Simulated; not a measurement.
# As4B2Rb6, a composed functional: a self-consistent calculation at fixed positions

Program: an electronic-structure code (development build), plane waves with its own PAW datasets. The cell matches entry 8103899 of the Crystallography Open Database, at 0.966 times its volume per atom.

## Input

Lengths are in Å, energies in eV and positions fractional. Keys for the starting density, mixing and convergence are left out.

```yaml
crystal:
  lattice:
    - [4.82918479, 4.66654821, 0.0]
    - [4.82918479, -4.66654821, 0.0]
    - [3.42978865, 0.0, -8.89914188]
  atoms:
    - { symbol: As, position: [0.0956, 0.6534, 0.6431] }
    - { symbol: As, position: [0.3466, 0.9044, 0.8569] }
    - { symbol: As, position: [0.9044, 0.3466, 0.3569] }
    - { symbol: As, position: [0.6534, 0.0956, 0.1431] }
    - { symbol: B, position: [0.22, 0.78, 0.75] }
    - { symbol: B, position: [0.78, 0.22, 0.25] }
    - { symbol: Rb, position: [0.1523, 0.8477, 0.25] }
    - { symbol: Rb, position: [0.8477, 0.1523, 0.75] }
    - { symbol: Rb, position: [0.346, 0.2414, 0.5181] }
    - { symbol: Rb, position: [0.7586, 0.654, 0.9819] }
    - { symbol: Rb, position: [0.654, 0.7586, 0.4819] }
    - { symbol: Rb, position: [0.2414, 0.346, 0.0181] }
kpoints:
  mp_grid: { grid: [3, 3, 2], shift: [0.5, 0.5, 0.5] }
magnetization:
  spin_polarized: false
scf:
  occupations: { method: methfessel_paxton, width: 0.0393 }
  lower_state_search: "off"
hamiltonian:
  pseudopotentials: { kind: paw }
  xc:
    exchange: { pbe: { weight: 1.0, kappa: 1.24, mu: 0.223 } }
    correlation: lyp
basis:
  ecutwfc: 420
```

## Result

- Free energy: -39409.2288 eV per cell, -3284.1024 eV per atom (its zero depends on the PAW datasets)
- Energy extrapolated to zero smearing: -39409.2288 eV per cell
- Valence electrons: 120
- k-points at the start of the run: 6
- Spin: not polarised

Electrons near each atom are the smooth valence density's integral over a sphere (radii in Å: As 1.40, B 1.15, Rb 1.40). The spheres may overlap, only waves up to 11 Å⁻¹ are summed, and the values aren't ionic charges.

| Atom | Electrons |
|---|---|
| As 1 | 14.33 |
| As 2 | 14.33 |
| As 3 | 14.33 |
| As 4 | 14.33 |
| B 5 | 3.06 |
| B 6 | 3.06 |
| Rb 7 | 7.47 |
| Rb 8 | 7.47 |
| Rb 9 | 7.47 |
| Rb 10 | 7.47 |
| Rb 11 | 7.47 |
| Rb 12 | 7.47 |

Long-wave Fourier components of the smooth valence density, as its integral over the cell times exp(-iG·r), in electrons:

| h k l | d, Å | Re | Im |
|---|---|---|---|
| 0 1 0 | 6.483 | 8.99 | 0.00 |
| 1 0 0 | 6.483 | 8.99 | 0.00 |
| 0 1 1 | 6.036 | -7.78 | 0.00 |
| 1 0 1 | 6.036 | 7.78 | 0.00 |
| 0 1 -1 | 4.694 | 35.9 | 0.00 |
| 1 0 -1 | 4.694 | -35.9 | 0.00 |
| 1 -1 0 | 4.667 | -36.0 | 0.00 |
| 1 1 0 | 4.506 | -4.77 | 0.00 |
| 0 0 2 | 4.450 | -3.97 | 0.00 |
| 0 1 2 | 4.212 | -13.3 | 0.00 |
| 1 0 2 | 4.212 | -13.3 | 0.00 |
| 1 -1 1 | 4.133 | 5.62 | 0.00 |
| 1 -1 -1 | 4.133 | -5.62 | 0.00 |
| 1 1 2 | 3.956 | 16.0 | 0.00 |

This state isn't known to be the ground state.
